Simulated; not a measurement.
# Se8La4Cu4, a composed functional: a self-consistent calculation at fixed positions

Program: an electronic-structure code (development build), plane waves with its own PAW datasets. The cell is strained, with displaced atoms. It was generated, and needn't be a real material.

## Input

Lengths are in Å, energies in eV and positions fractional. Keys for the starting density, mixing and convergence are left out.

```yaml
crystal:
  lattice:
    - [6.967221, 0.281865, 0.021427]
    - [0.313612, 8.006268, 0.217824]
    - [-0.948435, 0.165923, 7.054221]
  atoms:
    - { symbol: Se, position: [0.612888, 0.254134, 0.006792] }
    - { symbol: Se, position: [0.43505, 0.75691, 0.496692] }
    - { symbol: Se, position: [0.416371, 0.724182, 0.999033] }
    - { symbol: Se, position: [0.578138, 0.224695, 0.476435] }
    - { symbol: La, position: [0.330419, 0.026679, 0.176146] }
    - { symbol: La, position: [0.702751, 0.529078, 0.283448] }
    - { symbol: La, position: [0.695916, 0.944402, 0.783252] }
    - { symbol: La, position: [0.29519, 0.431886, 0.657088] }
    - { symbol: Se, position: [0.090536, 0.381172, 0.261819] }
    - { symbol: Se, position: [0.90538, 0.879678, 0.219007] }
    - { symbol: Se, position: [0.913111, 0.646297, 0.716597] }
    - { symbol: Se, position: [0.107222, 0.099202, 0.785941] }
    - { symbol: Cu, position: [0.058913, 0.656803, 0.040475] }
    - { symbol: Cu, position: [0.955235, 0.158734, 0.431159] }
    - { symbol: Cu, position: [0.936516, 0.311434, 0.958996] }
    - { symbol: Cu, position: [0.058598, 0.830102, 0.547096] }
kpoints:
  mp_grid: { grid: [3, 3, 3], shift: [0.0, 0.5, 0.0] }
magnetization:
  spin_polarized: false
scf:
  occupations: { method: fermi_dirac }
  lower_state_search: "off"
hamiltonian:
  pseudopotentials: { kind: paw }
  xc: { exchange: rpw86, correlation: pbe }
basis:
  ecutwfc: 420
```

## Result

- Free energy: -95882.1941 eV per cell, -5992.6371 eV per atom (its zero depends on the PAW datasets)
- Energy extrapolated to zero smearing: -95882.1928 eV per cell
- Valence electrons: 248
- k-points at the start of the run: 14
- Spin: not polarised

Electrons near each atom are the smooth valence density's integral over a sphere (radii in Å: Se 1.40, La 1.40, Cu 1.40). The spheres may overlap, only waves up to 11 Å⁻¹ are summed, and the values aren't ionic charges.

| Atom | Electrons |
|---|---|
| Se 1 | 15.13 |
| Se 2 | 15.11 |
| Se 3 | 15.12 |
| Se 4 | 15.15 |
| La 5 | 8.17 |
| La 6 | 8.16 |
| La 7 | 8.18 |
| La 8 | 8.13 |
| Se 9 | 15.24 |
| Se 10 | 15.07 |
| Se 11 | 15.23 |
| Se 12 | 15.09 |
| Cu 13 | 18.47 |
| Cu 14 | 18.38 |
| Cu 15 | 18.52 |
| Cu 16 | 18.58 |

Long-wave Fourier components of the smooth valence density, as the integral over the cell of the density times exp(-iG·r), in electrons:

| h k l | d, Å | Re | Im |
|---|---|---|---|
| 0 1 0 | 7.978 | 5.28 | 1.76 |
| 0 0 1 | 7.049 | 2.54 | -6.19 |
| 1 0 0 | 6.889 | 53.2 | 1.69 |
| 1 1 0 | 5.451 | 21.1 | 1.78 |
| 0 1 1 | 5.435 | -28.1 | 0.30 |
| 1 0 -1 | 5.292 | 0.00 | 2.09 |
| 0 1 -1 | 5.142 | -12.5 | -7.20 |
| 1 -1 0 | 5.005 | -18.7 | 1.45 |
| 1 0 1 | 4.628 | 6.99 | 3.16 |
| 1 1 -1 | 4.460 | -15.3 | -3.76 |
| 1 -1 -1 | 4.361 | -35.1 | -2.94 |
| 1 1 1 | 4.178 | -15.2 | -7.44 |
| 0 2 0 | 3.989 | -61.3 | -5.72 |
| 1 -1 1 | 3.848 | -18.5 | 7.33 |

This state isn't known to be the ground state.
